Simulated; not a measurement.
# ZnO4C4H4, r2SCAN: a self-consistent calculation at fixed positions

Program: an electronic-structure code (development build), plane waves with its own PAW datasets. The cell is a slab in vacuum. It was generated, and needn't be a real material.

## Input

Lengths are in Å, energies in eV and positions fractional. Keys for the starting density, mixing and convergence are left out.

```yaml
crystal:
  lattice:
    - [6.204542, 0.0, 0.0]
    - [2.313802, 7.069102, 0.0]
    - [0.0, 0.0, 10.761598]
  atoms:
    - { symbol: Zn, position: [0.998263, 0.416948, 0.248959] }
    - { symbol: O, position: [0.747419, 0.921218, 0.077437] }
    - { symbol: O, position: [0.251476, 0.895695, 0.067328] }
    - { symbol: C, position: [0.594029, 0.821717, 0.252307] }
    - { symbol: C, position: [0.421937, 0.998752, 0.251091] }
    - { symbol: H, position: [0.660274, 0.309958, 0.044625] }
    - { symbol: H, position: [0.313152, 0.538431, 0.041612] }
    - { symbol: H, position: [0.488437, 0.719029, 0.25782] }
    - { symbol: H, position: [0.494329, 0.124912, 0.251518] }
    - { symbol: C, position: [0.73931, 0.77527, 0.140408] }
    - { symbol: C, position: [0.231276, 0.048428, 0.154555] }
    - { symbol: O, position: [0.882749, 0.645175, 0.127595] }
    - { symbol: O, position: [0.108097, 0.2151, 0.136266] }
kpoints:
  mp_grid: { grid: [3, 3, 1], shift: [0.0, 0.0, 0.0] }
magnetization:
  spin_polarized: false
scf:
  occupations: { method: fermi_dirac, width: 0.0228 }
  lower_state_search: "off"
hamiltonian:
  pseudopotentials: { kind: paw }
  xc: r2scan
basis:
  ecutwfc: 500
```

## Result

- Free energy: -6652.8583 eV per cell, -511.7583 eV per atom (its zero depends on the PAW datasets)
- Energy extrapolated to zero smearing: -6652.8567 eV per cell
- Valence electrons: 56
- k-points at the start of the run: 5
- Spin: not polarised

Electrons near each atom are the smooth valence density's integral over a sphere (radii in Å: Zn 1.40, O 0.95, C 1.06, H 0.66). The spheres may overlap, only waves up to 11 Å⁻¹ are summed, and the values aren't ionic charges.

| Atom | Electrons |
|---|---|
| Zn 1 | 11.09 |
| O 2 | 5.82 |
| O 3 | 5.58 |
| C 4 | 4.47 |
| C 5 | 4.35 |
| H 6 | 0.39 |
| H 7 | 0.38 |
| H 8 | 0.81 |
| H 9 | 0.80 |
| C 10 | 6.29 |
| C 11 | 4.96 |
| O 12 | 6.23 |
| O 13 | 5.97 |

Long-wave Fourier components of the smooth valence density, as its integral over the cell times exp(-iG·r), in electrons:

| h k l | d, Å | Re | Im |
|---|---|---|---|
| 0 0 1 | 10.762 | 25.1 | -41.2 |
| 0 1 0 | 7.069 | 6.49 | 5.21 |
| 0 1 1 | 5.908 | 9.19 | 4.12 |
| 0 1 -1 | 5.908 | 6.28 | 7.37 |
| 1 0 0 | 5.897 | 10.5 | 0.57 |
| 1 1 0 | 5.436 | -24.8 | -14.3 |
| 0 0 2 | 5.381 | -13.1 | -26.5 |
| 1 0 1 | 5.171 | 5.62 | -8.48 |
| 1 0 -1 | 5.171 | 4.50 | 9.07 |
| 1 1 1 | 4.852 | -18.6 | 19.7 |
| 1 1 -1 | 4.852 | 7.45 | -25.5 |
| 0 1 2 | 4.282 | 11.9 | -1.67 |
| 0 1 -2 | 4.282 | 2.17 | 12.1 |
| 1 0 2 | 3.975 | -3.57 | -7.77 |

This state isn't known to be the ground state.
